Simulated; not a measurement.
# RuSb, PBE: a self-consistent calculation at fixed positions

Program: an electronic-structure code (development build), plane waves with its own PAW datasets. The cell is a known structure type with other elements put in, then strained and with its atoms displaced. It was generated, and needn't be a real material.

## Input

Lengths are in Å, energies in eV and positions fractional. Keys for the starting density, mixing and convergence are left out.

```yaml
crystal:
  lattice:
    - [-0.008195, 2.826505, 2.865013]
    - [2.850168, -0.039604, 2.896422]
    - [2.783057, 2.790803, 0.027507]
  atoms:
    - { symbol: Ru, position: [0.978524, 0.967115, 0.041655] }
    - { symbol: Sb, position: [0.560171, 0.518594, 0.451757] }
kpoints:
  mp_grid: { grid: [6, 5, 6], shift: [0.5, 0.5, 0.0] }
magnetization:
  spin_polarized: false
scf:
  occupations: { method: fermi_dirac }
  lower_state_search: "off"
hamiltonian:
  pseudopotentials: { kind: paw }
  xc: pbe
basis:
  ecutwfc: 420
```

## Result

- Free energy: -12362.0196 eV per cell, -6181.0098 eV per atom (its zero depends on the PAW datasets)
- Energy extrapolated to zero smearing: -12361.9788 eV per cell
- Valence electrons: 31
- k-points at the start of the run: 90
- Spin: not polarised

Electrons near each atom are the smooth valence density's integral over a sphere (radii in Å: Ru 1.40, Sb 1.40). The spheres may overlap, only waves up to 11 Å⁻¹ are summed, and the values aren't ionic charges.

| Atom | Electrons |
|---|---|
| Ru 1 | 15.02 |
| Sb 2 | 13.14 |

Long-wave Fourier components of the smooth valence density, as its integral over the cell times exp(-iG·r), in electrons:

| h k l | d, Å | Re | Im |
|---|---|---|---|
| 0 1 0 | 3.331 | 0.81 | 3.34 |
| 1 0 0 | 3.283 | 1.53 | 4.99 |
| 1 1 1 | 3.269 | 1.10 | 2.68 |
| 0 0 1 | 3.227 | 1.01 | -5.56 |
| 1 1 0 | 2.866 | 16.1 | -0.87 |
| 1 0 1 | 2.828 | 17.4 | -1.78 |
| 0 1 1 | 2.820 | 17.3 | 1.03 |
| 1 2 1 | 2.031 | 11.4 | -0.12 |
| 1 -1 0 | 2.024 | 11.7 | -1.96 |
| 0 1 -1 | 2.014 | 10.6 | 0.26 |
| 2 1 1 | 2.012 | 10.7 | -1.92 |
| 1 0 -1 | 1.990 | 9.84 | -1.42 |
| 1 1 2 | 1.970 | 11.3 | -0.39 |
| 1 2 0 | 1.738 | -0.20 | 5.02 |

This state isn't known to be the ground state.
